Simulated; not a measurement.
# Rh2Ga6Y2, a composed functional: a self-consistent calculation at fixed positions

Program: an electronic-structure code (development build), plane waves with its own PAW datasets. The cell is a known structure type with other elements put in, at an estimated volume. It was generated, and needn't be a real material.

## Input

Lengths are in Å, energies in eV and positions fractional. Keys for the starting density, mixing and convergence are left out.

```yaml
crystal:
  lattice:
    - [-4.172689, 0.0, 0.0]
    - [0.0, -4.107133, 0.0]
    - [0.0, 2.053566, 10.90414]
  atoms:
    - { symbol: Rh, position: [0.5, 0.6141, 0.2282] }
    - { symbol: Ga, position: [0.0, 0.5621, 0.1242] }
    - { symbol: "Y", position: [0.0, 0.1664, 0.3328] }
    - { symbol: Ga, position: [0.5, 0.0585, 0.117] }
    - { symbol: Ga, position: [0.5, 0.2855, 0.571] }
    - { symbol: Rh, position: [0.5, 0.3935, 0.787] }
    - { symbol: Ga, position: [0.5, 0.724, 0.448] }
    - { symbol: "Y", position: [0.0, 0.8275, 0.655] }
    - { symbol: Ga, position: [0.0, 0.4457, 0.8914] }
    - { symbol: Ga, position: [0.5, 0.9398, 0.8796] }
kpoints:
  mp_grid: { grid: [3, 3, 1], shift: [0, 0, 0] }
magnetization:
  spin_polarized: false
scf:
  occupations: { method: fermi_dirac }
hamiltonian:
  pseudopotentials: { kind: paw }
  xc:
    exchange: hjs_pbesol
    correlation: pbesol
    exx: { coeff: 0.184, omega: 0.226 }
basis:
  ecutwfc: 420
```

## Result

The hybrid ran on the mesh above. Its free energy and density were then corrected to a 4×5×2 mesh, by adding the change that a PBEsol run showed between the two meshes.

- Free energy: -42838.8346 eV per cell, -4283.8835 eV per atom (its zero depends on the PAW datasets)
- Valence electrons: 134
- k-points at the start of the run: 4
- Spin: not polarised

Electrons near each atom are the smooth valence density's integral over a sphere (radii in Å: Rh 1.40, Ga 1.40, Y 1.40). The spheres may overlap, only waves up to 11 Å⁻¹ are summed, and the values aren't ionic charges.

| Atom | Electrons |
|---|---|
| Rh 1 | 16.74 |
| Ga 2 | 12.30 |
| Y 3 | 8.86 |
| Ga 4 | 12.27 |
| Ga 5 | 12.39 |
| Rh 6 | 16.79 |
| Ga 7 | 12.37 |
| Y 8 | 8.84 |
| Ga 9 | 12.26 |
| Ga 10 | 12.40 |

Long-wave Fourier components of the smooth valence density, as its integral over the cell times exp(-iG·r), in electrons:

| h k l | d, Å | Re | Im |
|---|---|---|---|
| 0 0 1 | 10.904 | 9.04 | -0.04 |
| 0 0 2 | 5.452 | -14.1 | -0.12 |
| 1 0 0 | 4.173 | -33.8 | 0.00 |
| 0 1 0 | 4.036 | -17.6 | 1.33 |
| 0 1 -1 | 4.036 | -17.6 | -1.33 |
| 1 0 1 | 3.897 | 7.35 | -2.12 |
| 1 0 -1 | 3.897 | 7.35 | 2.12 |
| 0 0 3 | 3.635 | -32.0 | 6.06 |
| 0 1 1 | 3.576 | 9.92 | -1.75 |
| 0 1 -2 | 3.576 | 9.92 | 1.75 |
| 1 0 2 | 3.314 | 3.43 | -1.06 |
| 1 0 -2 | 3.314 | 3.43 | 1.06 |
| 0 1 2 | 2.990 | 10.7 | -0.34 |
| 0 1 -3 | 2.990 | 10.7 | 0.34 |

This state isn't known to be the ground state.
